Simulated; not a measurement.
# Fe2As2O8, PBEsol: a self-consistent calculation at fixed positions

Program: an electronic-structure code (development build), plane waves with its own PAW datasets. The cell is a known structure type with other elements put in, at an estimated volume. It was generated, and needn't be a real material.

## Input

Lengths are in Å, energies in eV and positions fractional. Keys for the starting density, mixing and convergence are left out.

```yaml
crystal:
  lattice:
    - [-3.26964, 3.26964, 2.928146]
    - [3.26964, -3.26964, 2.928146]
    - [3.26964, 3.26964, -2.928146]
  atoms:
    - { symbol: Fe, position: [0.875, 0.125, 0.75] }
    - { symbol: Fe, position: [0.125, 0.875, 0.25] }
    - { symbol: As, position: [0.625, 0.375, 0.25] }
    - { symbol: As, position: [0.375, 0.625, 0.75] }
    - { symbol: O, position: [0.6319, 0.199, 0.4329] }
    - { symbol: O, position: [0.199, 0.2661, 0.5671] }
    - { symbol: O, position: [0.2661, 0.199, 0.0671] }
    - { symbol: O, position: [0.199, 0.6319, 0.9329] }
    - { symbol: O, position: [0.3681, 0.801, 0.5671] }
    - { symbol: O, position: [0.801, 0.3681, 0.0671] }
    - { symbol: O, position: [0.7339, 0.801, 0.9329] }
    - { symbol: O, position: [0.801, 0.7339, 0.4329] }
kpoints:
  mp_grid: { grid: [4, 4, 4], shift: [0.0, 0.0, 0.0] }
magnetization:
  spin_polarized: false
scf:
  occupations: { method: fermi_dirac }
  lower_state_search: "off"
hamiltonian:
  pseudopotentials: { kind: paw }
  xc: pbesol
basis:
  ecutwfc: 420
```

## Result

- Free energy: -22995.9073 eV per cell, -1916.3256 eV per atom (its zero depends on the PAW datasets)
- Energy extrapolated to zero smearing: -22995.6646 eV per cell
- Valence electrons: 110
- k-points at the start of the run: 13
- Spin: not polarised

Electrons near each atom are the smooth valence density's integral over a sphere (radii in Å: Fe 1.40, As 1.40, O 0.95). The spheres may overlap, only waves up to 11 Å⁻¹ are summed, and the values aren't ionic charges.

| Atom | Electrons |
|---|---|
| Fe 1 | 15.39 |
| Fe 2 | 15.39 |
| As 3 | 18.72 |
| As 4 | 18.72 |
| O 5 | 5.87 |
| O 6 | 5.87 |
| O 7 | 5.87 |
| O 8 | 5.87 |
| O 9 | 5.87 |
| O 10 | 5.87 |
| O 11 | 5.87 |
| O 12 | 5.87 |

Long-wave Fourier components of the smooth valence density, as its integral over the cell times exp(-iG·r), in electrons:

| h k l | d, Å | Re | Im |
|---|---|---|---|
| 0 1 0 | 4.363 | 0.46 | 0.00 |
| 0 1 -1 | 4.363 | -0.46 | 0.00 |
| 1 0 0 | 4.363 | 0.46 | 0.00 |
| 1 0 -1 | 4.363 | 0.46 | 0.00 |
| 1 -1 1 | 3.270 | -50.2 | 0.00 |
| 1 -1 -1 | 3.270 | 50.2 | 0.00 |
| 0 1 1 | 2.616 | -7.71 | 0.00 |
| 0 1 -2 | 2.616 | 7.71 | 0.00 |
| 1 0 1 | 2.616 | 7.71 | 0.00 |
| 1 0 -2 | 2.616 | 7.71 | 0.00 |
| 1 -2 0 | 2.616 | 7.71 | 0.00 |
| 1 -2 1 | 2.616 | 7.71 | 0.00 |
| 2 -1 0 | 2.616 | 7.71 | 0.00 |
| 2 -1 -1 | 2.616 | -7.71 | 0.00 |

This state isn't known to be the ground state.
